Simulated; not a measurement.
# Se2K3NaO8, PBE: a self-consistent calculation at fixed positions

Program: an electronic-structure code (development build), plane waves with its own PAW datasets. The cell is strained, with displaced atoms. It was generated, and needn't be a real material.

## Input

Lengths are in Å, energies in eV and positions fractional. Keys for the starting density, mixing and convergence are left out.

```yaml
crystal:
  lattice:
    - [5.704416, -0.138545, -0.070744]
    - [-2.972191, 5.260177, -0.08967]
    - [-0.09046, -0.184626, 7.374434]
  atoms:
    - { symbol: Se, position: [0.349674, 0.678096, 0.273362] }
    - { symbol: Se, position: [0.674977, 0.343634, 0.728603] }
    - { symbol: K, position: [0.336885, 0.662572, 0.825378] }
    - { symbol: K, position: [0.660139, 0.331594, 0.178068] }
    - { symbol: K, position: [0.993761, 0.001961, 0.497788] }
    - { symbol: Na, position: [0.005985, 0.01185, 0.001606] }
    - { symbol: O, position: [0.32384, 0.671713, 0.47828] }
    - { symbol: O, position: [0.651193, 0.323936, 0.51678] }
    - { symbol: O, position: [0.186865, 0.364785, 0.202403] }
    - { symbol: O, position: [0.636096, 0.816527, 0.192059] }
    - { symbol: O, position: [0.189459, 0.823092, 0.196519] }
    - { symbol: O, position: [0.381173, 0.1885, 0.80412] }
    - { symbol: O, position: [0.812193, 0.624752, 0.806426] }
    - { symbol: O, position: [0.807366, 0.188877, 0.795406] }
kpoints:
  mp_grid: { grid: [4, 4, 3], shift: [0.0, 0.0, 0.0] }
magnetization:
  spin_polarized: false
scf:
  occupations: { method: tetrahedron }
  lower_state_search: "off"
hamiltonian:
  pseudopotentials: { kind: paw }
  xc: pbe
basis:
  ecutwfc: 420
```

## Result

- Free energy: -21574.9122 eV per cell, -1541.0652 eV per atom (its zero depends on the PAW datasets)
- Valence electrons: 116
- k-points at the start of the run: 26
- Spin: not polarised

Electrons near each atom are the smooth valence density's integral over a sphere (radii in Å: Se 1.40, K 1.40, Na 1.40, O 0.95). The spheres may overlap, only waves up to 11 Å⁻¹ are summed, and the values aren't ionic charges.

| Atom | Electrons |
|---|---|
| Se 1 | 19.18 |
| Se 2 | 19.97 |
| K 3 | 7.85 |
| K 4 | 7.86 |
| K 5 | 7.82 |
| Na 6 | 8.35 |
| O 7 | 5.97 |
| O 8 | 5.92 |
| O 9 | 5.77 |
| O 10 | 5.94 |
| O 11 | 5.79 |
| O 12 | 5.93 |
| O 13 | 5.96 |
| O 14 | 5.95 |

Long-wave Fourier components of the smooth valence density, as its integral over the cell times exp(-iG·r), in electrons:

| h k l | d, Å | Re | Im |
|---|---|---|---|
| 0 0 1 | 7.366 | 3.16 | -0.40 |
| 0 1 0 | 5.182 | -9.35 | -0.57 |
| 1 -1 0 | 5.098 | -9.26 | -0.29 |
| 1 0 0 | 4.894 | -11.4 | 0.92 |
| 0 1 -1 | 4.341 | -18.7 | 2.08 |
| 1 -1 1 | 4.194 | 29.6 | -1.34 |
| 1 -1 -1 | 4.190 | -17.5 | 0.90 |
| 1 0 -1 | 4.166 | 28.9 | -1.03 |
| 0 1 1 | 4.142 | 28.5 | -2.43 |
| 1 0 1 | 3.992 | -18.2 | 0.91 |
| 0 0 2 | 3.683 | -30.6 | 0.61 |
| 0 1 -2 | 3.075 | 28.1 | 0.87 |
| 1 -2 0 | 3.019 | 43.8 | 2.11 |
| 1 0 -2 | 3.011 | 12.3 | -0.88 |

This state isn't known to be the ground state.
